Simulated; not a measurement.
# O6F2PdTe, PBE: a self-consistent calculation at fixed positions

Program: an electronic-structure code (development build), plane waves with its own PAW datasets. The cell is a known structure type with other elements put in, then strained and with its atoms displaced. It was generated, and needn't be a real material.

## Input

Lengths are in Å, energies in eV and positions fractional. Keys for the starting density, mixing and convergence are left out.

```yaml
crystal:
  lattice:
    - [0.020195, 4.810915, 0.013088]
    - [4.724506, 0.020195, -0.002544]
    - [2.374333, 2.405353, -3.751604]
  atoms:
    - { symbol: O, position: [0.15445, 0.276911, 0.040694] }
    - { symbol: O, position: [0.2681, 0.792756, 0.036353] }
    - { symbol: O, position: [0.806807, 0.70103, 0.993883] }
    - { symbol: O, position: [0.68853, 0.205848, 0.018273] }
    - { symbol: O, position: [0.264867, 0.267085, 0.443904] }
    - { symbol: O, position: [0.743189, 0.740905, 0.538847] }
    - { symbol: F, position: [0.748479, 0.22288, 0.490341] }
    - { symbol: F, position: [0.245171, 0.741318, 0.53117] }
    - { symbol: Pd, position: [0.989849, 0.987608, 0.021928] }
    - { symbol: Te, position: [0.523731, 0.504506, 0.004608] }
kpoints:
  mp_grid: { grid: [5, 5, 5], shift: [0.0, 0.5, 0.0] }
magnetization:
  spin_polarized: false
scf:
  occupations: { method: fermi_dirac }
  lower_state_search: "off"
hamiltonian:
  pseudopotentials: { kind: paw }
  xc: pbe
basis:
  ecutwfc: 420
```

## Result

- Free energy: -18942.0997 eV per cell, -1894.2100 eV per atom (its zero depends on the PAW datasets)
- Energy extrapolated to zero smearing: -18941.9488 eV per cell
- Valence electrons: 84
- k-points at the start of the run: 63
- Spin: not polarised

Electrons near each atom are the smooth valence density's integral over a sphere (radii in Å: O 0.95, F 0.96, Pd 1.40, Te 1.40). The spheres may overlap, only waves up to 11 Å⁻¹ are summed, and the values aren't ionic charges.

| Atom | Electrons |
|---|---|
| O 1 | 5.89 |
| O 2 | 6.04 |
| O 3 | 6.21 |
| O 4 | 6.20 |
| O 5 | 5.85 |
| O 6 | 5.81 |
| F 7 | 6.53 |
| F 8 | 6.53 |
| Pd 9 | 20.23 |
| Te 10 | 18.25 |

Long-wave Fourier components of the smooth valence density, as its integral over the cell times exp(-iG·r), in electrons:

| h k l | d, Å | Re | Im |
|---|---|---|---|
| 1 0 0 | 4.061 | 3.93 | 2.88 |
| 1 0 1 | 4.042 | 1.74 | 1.19 |
| 0 1 1 | 4.002 | -2.69 | -0.70 |
| 0 1 0 | 3.998 | 2.45 | 1.31 |
| 0 0 1 | 3.757 | 21.8 | -4.56 |
| 1 1 1 | 3.385 | 18.7 | -3.69 |
| 1 -1 0 | 3.357 | 17.7 | -1.28 |
| 1 1 0 | 2.519 | 18.5 | 1.19 |
| 1 1 2 | 2.511 | 17.8 | -4.65 |
| 1 -1 -1 | 2.509 | 17.0 | -0.95 |
| 1 -1 1 | 2.497 | 18.0 | -4.70 |
| 2 0 1 | 2.405 | 21.5 | -4.08 |
| 0 2 1 | 2.362 | 20.5 | 1.68 |
| 1 0 -1 | 2.227 | 5.40 | 2.82 |

This state isn't known to be the ground state.
